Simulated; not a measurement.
# P2Se2Sm, PBE: a self-consistent calculation at fixed positions

Program: an electronic-structure code (development build), plane waves with its own PAW datasets. The cell is a known structure type with other elements put in, then strained and with its atoms displaced. It was generated, and needn't be a real material.

## Input

Lengths are in Å, energies in eV and positions fractional. Keys for the starting density, mixing and convergence are left out.

```yaml
crystal:
  lattice:
    - [2.162349, 3.798182, 0.044097]
    - [-2.226676, 3.835321, 0.033411]
    - [0.017162, 0.071868, 7.0527]
  atoms:
    - { symbol: P, position: [0.269498, 0.368931, 0.257246] }
    - { symbol: P, position: [0.706135, 0.685474, 0.74535] }
    - { symbol: Se, position: [0.388106, 0.303426, 0.636668] }
    - { symbol: Se, position: [0.681053, 0.63826, 0.366549] }
    - { symbol: Sm, position: [0.011456, 0.021313, 0.979373] }
kpoints:
  mp_grid: { grid: [5, 5, 3], shift: [0.0, 0.0, 0.0] }
magnetization:
  spin_polarized: false
scf:
  occupations: { method: fermi_dirac }
  lower_state_search: "off"
hamiltonian:
  pseudopotentials: { kind: paw }
  xc: pbe
basis:
  ecutwfc: 420
```

## Result

- Free energy: -20690.0126 eV per cell, -4138.0025 eV per atom (its zero depends on the PAW datasets)
- Energy extrapolated to zero smearing: -20689.5981 eV per cell
- Valence electrons: 58
- k-points at the start of the run: 38
- Spin: not polarised

Electrons near each atom are the smooth valence density's integral over a sphere (radii in Å: P 1.39, Se 1.40, Sm 1.40). The spheres may overlap, only waves up to 11 Å⁻¹ are summed, and the values aren't ionic charges.

| Atom | Electrons |
|---|---|
| P 1 | 4.36 |
| P 2 | 4.38 |
| Se 3 | 14.91 |
| Se 4 | 14.94 |
| Sm 5 | 13.63 |

Long-wave Fourier components of the smooth valence density, as its integral over the cell times exp(-iG·r), in electrons:

| h k l | d, Å | Re | Im |
|---|---|---|---|
| 0 0 1 | 7.051 | -5.98 | 2.01 |
| 0 1 0 | 3.833 | -4.46 | -3.15 |
| 1 1 0 | 3.816 | -3.15 | -1.48 |
| 1 0 0 | 3.777 | -5.09 | 2.38 |
| 0 0 2 | 3.526 | 1.90 | 2.75 |
| 1 1 1 | 3.385 | 2.59 | -0.59 |
| 0 1 1 | 3.376 | 28.4 | 4.60 |
| 0 1 -1 | 3.359 | 5.46 | -4.51 |
| 1 0 1 | 3.350 | 27.8 | -5.00 |
| 1 1 -1 | 3.328 | 27.9 | -3.43 |
| 1 0 -1 | 3.309 | 9.01 | -0.64 |
| 1 1 2 | 2.616 | 28.0 | -0.79 |
| 0 1 2 | 2.602 | -6.65 | -1.86 |
| 1 0 2 | 2.596 | -5.65 | 4.70 |

This state isn't known to be the ground state.
